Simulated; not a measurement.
# Sb2Te2, a composed functional: a self-consistent calculation at fixed positions

Program: an electronic-structure code (development build), plane waves with its own PAW datasets. The cell is a known structure type with other elements put in, at an estimated volume. It was generated, and needn't be a real material.

## Input

Lengths are in Å, energies in eV and positions fractional. Keys for the starting density, mixing and convergence are left out.

```yaml
crystal:
  lattice:
    - [4.704281, 0.0, 0.0]
    - [-2.352141, 4.074029, 0.0]
    - [0.0, 0.0, 7.70092]
  atoms:
    - { symbol: Sb, position: [0.33333, 0.66667, 0.0] }
    - { symbol: Sb, position: [0.66666, 0.33333, 0.5] }
    - { symbol: Te, position: [0.33333, 0.66667, 0.385] }
    - { symbol: Te, position: [0.66666, 0.33333, 0.885] }
kpoints:
  mp_grid: { grid: [3, 3, 1], shift: [0, 0, 0] }
magnetization:
  spin_polarized: false
scf:
  occupations: { method: fermi_dirac }
hamiltonian:
  pseudopotentials: { kind: paw }
  xc: { exchange: pbe, correlation: pbe, exx: { coeff: 0.128 } }
basis:
  ecutwfc: 420
```

## Result

The hybrid ran on the mesh above. Its free energy and density were then corrected to a 5×5×3 mesh, by adding the change that a PBE run showed between the two meshes.

- Free energy: -26933.5376 eV per cell, -6733.3844 eV per atom (its zero depends on the PAW datasets)
- Valence electrons: 62
- k-points at the start of the run: 3
- Spin: not polarised

Electrons near each atom are the smooth valence density's integral over a sphere (radii in Å: Sb 1.40, Te 1.40). The spheres may overlap, only waves up to 11 Å⁻¹ are summed, and the values aren't ionic charges.

| Atom | Electrons |
|---|---|
| Sb 1 | 13.06 |
| Sb 2 | 13.06 |
| Te 3 | 14.11 |
| Te 4 | 14.11 |

Long-wave Fourier components of the smooth valence density, as the integral over the cell of the density times exp(-iG·r), in electrons:

| h k l | d, Å | Re | Im |
|---|---|---|---|
| 0 1 0 | 4.074 | -22.6 | 0.00 |
| 1 0 0 | 4.074 | -22.6 | 0.00 |
| 1 -1 0 | 4.074 | -22.6 | 0.00 |
| 0 0 2 | 3.850 | 23.9 | 22.4 |
| 0 1 1 | 3.601 | 12.3 | 3.48 |
| 0 1 -1 | 3.601 | -12.3 | 3.48 |
| 1 0 1 | 3.601 | -12.3 | -3.48 |
| 1 0 -1 | 3.601 | 12.3 | -3.48 |
| 1 -1 1 | 3.601 | 12.3 | 3.48 |
| 1 -1 -1 | 3.601 | -12.3 | 3.48 |
| 0 1 2 | 2.798 | -9.44 | -8.68 |
| 0 1 -2 | 2.798 | -9.44 | 8.68 |
| 1 0 2 | 2.798 | -9.44 | -8.68 |
| 1 0 -2 | 2.798 | -9.44 | 8.68 |

This state isn't known to be the ground state.
